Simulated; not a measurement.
# Ho3InSi4Co2, r2SCAN: a self-consistent calculation at fixed positions

Program: an electronic-structure code (development build), plane waves with its own PAW datasets. The cell is a crystal's, with a point defect. It was generated, and needn't be a real material.

## Input

Lengths are in Å, energies in eV and positions fractional. Keys for the starting density, mixing and convergence are left out.

```yaml
crystal:
  lattice:
    - [-0.029276, 4.074418, -0.018609]
    - [7.546754, -2.09066, -0.000989]
    - [2.194714, 0.013786, -6.440368]
  atoms:
    - { symbol: Ho, position: [0.405335, 0.819612, 0.395533] }
    - { symbol: Ho, position: [0.520964, 0.174007, 0.613961] }
    - { symbol: Ho, position: [0.644543, 0.317327, 0.084789] }
    - { symbol: In, position: [0.020768, 0.01044, 0.997794] }
    - { symbol: Si, position: [0.189861, 0.384384, 0.748467] }
    - { symbol: Si, position: [0.814192, 0.59995, 0.249805] }
    - { symbol: Si, position: [0.064929, 0.130657, 0.341016] }
    - { symbol: Si, position: [0.925137, 0.876115, 0.668496] }
    - { symbol: Co, position: [0.173256, 0.454097, 0.378183] }
    - { symbol: Co, position: [0.768584, 0.573002, 0.629632] }
kpoints:
  mp_grid: { grid: [5, 3, 3], shift: [0.0, 0.0, 0.0] }
magnetization:
  spin_polarized: false
scf:
  occupations: { method: fermi_dirac, width: 0.0484 }
  lower_state_search: standard
hamiltonian:
  pseudopotentials: { kind: paw }
  xc: r2scan
basis:
  ecutwfc: 500
```

## Result

- Free energy: -52417.1731 eV per cell, -5241.7173 eV per atom (its zero depends on the PAW datasets)
- Energy extrapolated to zero smearing: -52416.9674 eV per cell
- Valence electrons: 126
- k-points at the start of the run: 23
- Spin: not polarised

Electrons near each atom are the smooth valence density's integral over a sphere (radii in Å: Ho 1.40, In 1.40, Si 1.40, Co 1.39). The spheres may overlap, only waves up to 11 Å⁻¹ are summed, and the values aren't ionic charges.

| Atom | Electrons |
|---|---|
| Ho 1 | 18.99 |
| Ho 2 | 19.08 |
| Ho 3 | 19.03 |
| In 4 | 11.57 |
| Si 5 | 3.45 |
| Si 6 | 3.54 |
| Si 7 | 3.64 |
| Si 8 | 3.40 |
| Co 9 | 16.91 |
| Co 10 | 16.73 |

Long-wave Fourier components of the smooth valence density, as its integral over the cell times exp(-iG·r), in electrons:

| h k l | d, Å | Re | Im |
|---|---|---|---|
| 0 1 0 | 7.125 | -9.72 | -15.6 |
| 0 0 1 | 6.437 | -27.0 | -7.81 |
| 0 1 1 | 5.802 | 14.5 | -12.0 |
| 0 1 -1 | 4.154 | 6.62 | -20.0 |
| 1 -1 0 | 3.934 | -14.2 | -18.8 |
| 1 0 0 | 3.900 | -16.2 | 5.90 |
| 0 2 1 | 3.660 | 28.4 | 14.2 |
| 0 2 0 | 3.563 | 0.58 | 5.95 |
| 1 0 1 | 3.490 | -2.45 | 12.8 |
| 1 -1 -1 | 3.484 | -6.23 | -20.8 |
| 0 1 2 | 3.371 | -16.2 | -1.79 |
| 1 -1 1 | 3.243 | 37.5 | 1.66 |
| 0 0 2 | 3.219 | 16.4 | -12.4 |
| 1 0 -1 | 3.200 | 29.8 | 13.5 |

This state isn't known to be the ground state.
